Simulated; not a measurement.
# P4S2Er3, PBE +U: a self-consistent calculation at fixed positions

Program: an electronic-structure code (development build), plane waves with its own PAW datasets. The cell is a known structure type with other elements put in, at an estimated volume. It was generated, and needn't be a real material.

## Input

Lengths are in Å, energies in eV and positions fractional. Keys for the starting density, mixing and convergence are left out.

```yaml
crystal:
  lattice:
    - [0.0, 4.13423135, 0.0]
    - [4.13423135, 0.0, 0.0]
    - [2.06711568, 2.06711568, -10.12677691]
  atoms:
    - { symbol: P, position: [0.9201, 0.4201, 0.1598] }
    - { symbol: P, position: [0.4201, 0.9201, 0.1598] }
    - { symbol: P, position: [0.0799, 0.5799, 0.8402] }
    - { symbol: P, position: [0.5799, 0.0799, 0.8402] }
    - { symbol: S, position: [0.1913, 0.1913, 0.6174] }
    - { symbol: S, position: [0.8087, 0.8087, 0.3826] }
    - { symbol: Er, position: [0.0, 0.0, 0.0], spin: 3.0 }
    - { symbol: Er, position: [0.34054, 0.34054, 0.31892], spin: 3.0 }
    - { symbol: Er, position: [0.65946, 0.65946, 0.68108], spin: 3.0 }
kpoints:
  mp_grid: { grid: [5, 5, 2], shift: [0.0, 0.0, 0.0] }
magnetization:
  spin_polarized: true
scf:
  occupations: { method: fermi_dirac }
hamiltonian:
  pseudopotentials: { kind: paw }
  xc: pbe
  hubbard:
    projectors: all-electron-ortho-atomic
    sites: [{ species: Er, l: f, u: 6.96, j: 0.43 }]
basis:
  ecutwfc: 420
```

## Result

- Free energy: -41093.1686 eV per cell, -4565.9076 eV per atom (its zero depends on the PAW datasets)
- Energy extrapolated to zero smearing: -41093.0818 eV per cell
- Valence electrons: 98
- k-points at the start of the run: 26 (the crystal's symmetry wasn't imposed)
- Spin: collinear
- Total spin moment of the cell: about 9.2 μB

Electrons near each atom are the smooth valence density's integral over a sphere (radii in Å: P 1.39, S 1.32, Er 1.40). The spheres may overlap, only waves up to 11 Å⁻¹ are summed, and the values aren't ionic charges. The spin moments are the program's own, from other spheres that don't overlap.

| Atom | Electrons | Spin moment, μB |
|---|---|---|
| P 1 | 4.62 | 0.01 |
| P 2 | 4.62 | 0.01 |
| P 3 | 4.62 | 0.01 |
| P 4 | 4.62 | 0.01 |
| S 5 | 5.24 | 0.00 |
| S 6 | 5.24 | 0.00 |
| Er 7 | 20.31 | 3.01 |
| Er 8 | 19.97 | 3.00 |
| Er 9 | 19.97 | 3.00 |

Long-wave Fourier components of the smooth valence density, as its integral over the cell times exp(-iG·r), in electrons:

| h k l | d, Å | Re | Im |
|---|---|---|---|
| 0 0 1 | 10.127 | 4.93 | 0.00 |
| 0 0 2 | 5.063 | -10.5 | 0.00 |
| 0 1 1 | 4.051 | 1.53 | 0.00 |
| 1 0 1 | 4.051 | 1.53 | 0.00 |
| 0 1 0 | 4.051 | 1.53 | 0.00 |
| 1 0 0 | 4.051 | 1.53 | 0.00 |
| 0 1 2 | 3.526 | 41.1 | 0.00 |
| 1 0 2 | 3.526 | 41.1 | 0.00 |
| 0 1 -1 | 3.526 | 41.1 | 0.00 |
| 1 0 -1 | 3.526 | 41.1 | 0.00 |
| 0 0 3 | 3.376 | 40.1 | 0.00 |
| 1 1 1 | 2.923 | 40.5 | 0.00 |
| 1 -1 0 | 2.923 | 40.5 | 0.00 |
| 0 1 3 | 2.893 | 10.8 | 0.00 |

This state isn't known to be the ground state. An open f shell has many self-consistent states, and a run often ends in a higher one.
